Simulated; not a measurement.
# NiTi, a composed functional: a self-consistent calculation at fixed positions

Program: an electronic-structure code (development build), plane waves with its own PAW datasets. The cell is a crystal's, with a point defect. It was generated, and needn't be a real material.

## Input

Lengths are in Å, energies in eV and positions fractional. Keys for the starting density, mixing and convergence are left out.

```yaml
crystal:
  lattice:
    - [-0.01865, 2.954456, 3.036921]
    - [2.911371, 0.032718, 2.985554]
    - [2.922541, 2.91426, 0.021547]
  atoms:
    - { symbol: Ni, position: [0.003577, 0.012775, 0.993301] }
    - { symbol: Ti, position: [0.253654, 0.23263, 0.255114] }
kpoints:
  mp_grid: { grid: [5, 5, 5], shift: [0.5, 0.0, 0.5] }
magnetization:
  spin_polarized: false
scf:
  occupations: { method: gaussian, width: 0.0109 }
  lower_state_search: "off"
hamiltonian:
  pseudopotentials: { kind: paw }
  xc: { exchange: { rpbe: 0.5, pbe: 0.5 }, correlation: lyp }
basis:
  ecutwfc: 420
```

## Result

- Free energy: -8344.0650 eV per cell, -4172.0325 eV per atom (its zero depends on the PAW datasets)
- Energy extrapolated to zero smearing: -8344.0650 eV per cell
- Valence electrons: 30
- k-points at the start of the run: 63
- Spin: not polarised

Electrons near each atom are the smooth valence density's integral over a sphere (radii in Å: Ni 1.38, Ti 1.40). The spheres may overlap, only waves up to 11 Å⁻¹ are summed, and the values aren't ionic charges.

| Atom | Electrons |
|---|---|
| Ni 1 | 17.49 |
| Ti 2 | 10.64 |

Long-wave Fourier components of the smooth valence density, as its integral over the cell times exp(-iG·r), in electrons:

| h k l | d, Å | Re | Im |
|---|---|---|---|
| 1 0 0 | 3.445 | 14.3 | -8.25 |
| 1 1 1 | 3.417 | 14.0 | 6.99 |
| 0 0 1 | 3.384 | 14.1 | -7.21 |
| 0 1 0 | 3.367 | 15.1 | -8.91 |
| 1 1 0 | 3.000 | 6.32 | -2.02 |
| 0 1 1 | 2.926 | 6.34 | -1.04 |
| 1 0 1 | 2.917 | 6.32 | 0.65 |
| 2 1 1 | 2.118 | 16.1 | -0.75 |
| 1 0 -1 | 2.105 | 16.1 | -0.66 |
| 1 2 1 | 2.084 | 15.8 | -0.68 |
| 1 -1 0 | 2.068 | 15.8 | -0.06 |
| 0 1 -1 | 2.066 | 15.7 | -0.59 |
| 1 1 2 | 2.063 | 15.8 | -0.08 |
| 2 1 0 | 1.818 | 9.21 | 3.01 |

This state isn't known to be the ground state.
